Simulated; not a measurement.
# F6CdPt, PBE with spin-orbit coupling: a self-consistent calculation at fixed positions

Program: an electronic-structure code (development build), plane waves with its own PAW datasets. The cell is a known structure type with other elements put in, then strained and with its atoms displaced. It was generated, and needn't be a real material.

## Input

Lengths are in Å, energies in eV and positions fractional. Keys for the starting density, mixing and convergence are left out.

```yaml
crystal:
  lattice:
    - [5.018891, 0.00058, 0.000512]
    - [-2.508943, 4.347529, 0.00016]
    - [-2.508795, 1.449437, 4.738546]
  atoms:
    - { symbol: F, position: [0.242847, 0.099428, 0.746165] }
    - { symbol: F, position: [0.895589, 0.404397, 0.748154] }
    - { symbol: F, position: [0.603094, 0.74072, 0.764876] }
    - { symbol: F, position: [0.74595, 0.925897, 0.228816] }
    - { symbol: F, position: [0.085071, 0.588674, 0.262124] }
    - { symbol: F, position: [0.427751, 0.252246, 0.241443] }
    - { symbol: Cd, position: [0.489572, 0.498139, 0.499511] }
    - { symbol: Pt, position: [0.994761, 0.986815, 0.999122] }
kpoints:
  mp_grid: { grid: [4, 4, 4], shift: [0.0, 0.0, 0.5] }
magnetization:
  noncollinear: true
  spin_orbit: true
scf:
  occupations: { method: gaussian, width: 0.0385 }
hamiltonian:
  pseudopotentials: { kind: paw_fr }
  xc: pbe
basis:
  ecutwfc: 420
```

## Result

- Free energy: -25660.5003 eV per cell, -3207.5625 eV per atom (its zero depends on the PAW datasets)
- Energy extrapolated to zero smearing: -25660.5003 eV per cell
- Valence electrons: 80
- k-points at the start of the run: 32
- Spin: spinor wavefunctions, with every site's spin moment under 0.01 μB

Electrons near each atom are the smooth valence density's integral over a sphere (radii in Å: F 0.96, Cd 1.40, Pt 1.40). The spheres may overlap, only waves up to 11 Å⁻¹ are summed, and the values aren't ionic charges.

| Atom | Electrons |
|---|---|
| F 1 | 6.73 |
| F 2 | 6.69 |
| F 3 | 6.74 |
| F 4 | 6.69 |
| F 5 | 6.72 |
| F 6 | 6.67 |
| Cd 7 | 19.22 |
| Pt 8 | 17.03 |

Long-wave Fourier components of the smooth valence density, as the integral over the cell of the density times exp(-iG·r), in electrons:

| h k l | d, Å | Re | Im |
|---|---|---|---|
| 0 0 1 | 4.739 | -1.42 | 0.07 |
| 1 0 0 | 4.157 | -2.75 | 1.04 |
| 0 1 0 | 4.157 | -2.92 | -0.20 |
| 1 -1 -1 | 4.156 | -1.70 | -2.91 |
| 0 1 1 | 3.709 | 29.1 | 1.19 |
| 1 -1 0 | 3.708 | 28.2 | -0.36 |
| 1 0 -1 | 3.708 | 27.1 | 1.93 |
| 1 0 1 | 2.752 | 20.5 | 2.96 |
| 0 1 -1 | 2.751 | 22.6 | 1.76 |
| 1 -1 -2 | 2.751 | 21.8 | 1.70 |
| 1 1 0 | 2.510 | 7.12 | 2.20 |
| 1 -2 -1 | 2.510 | 6.10 | -0.88 |
| 2 -1 -1 | 2.509 | 5.15 | 0.99 |
| 0 1 2 | 2.380 | -4.14 | -0.30 |

This state isn't known to be the ground state.
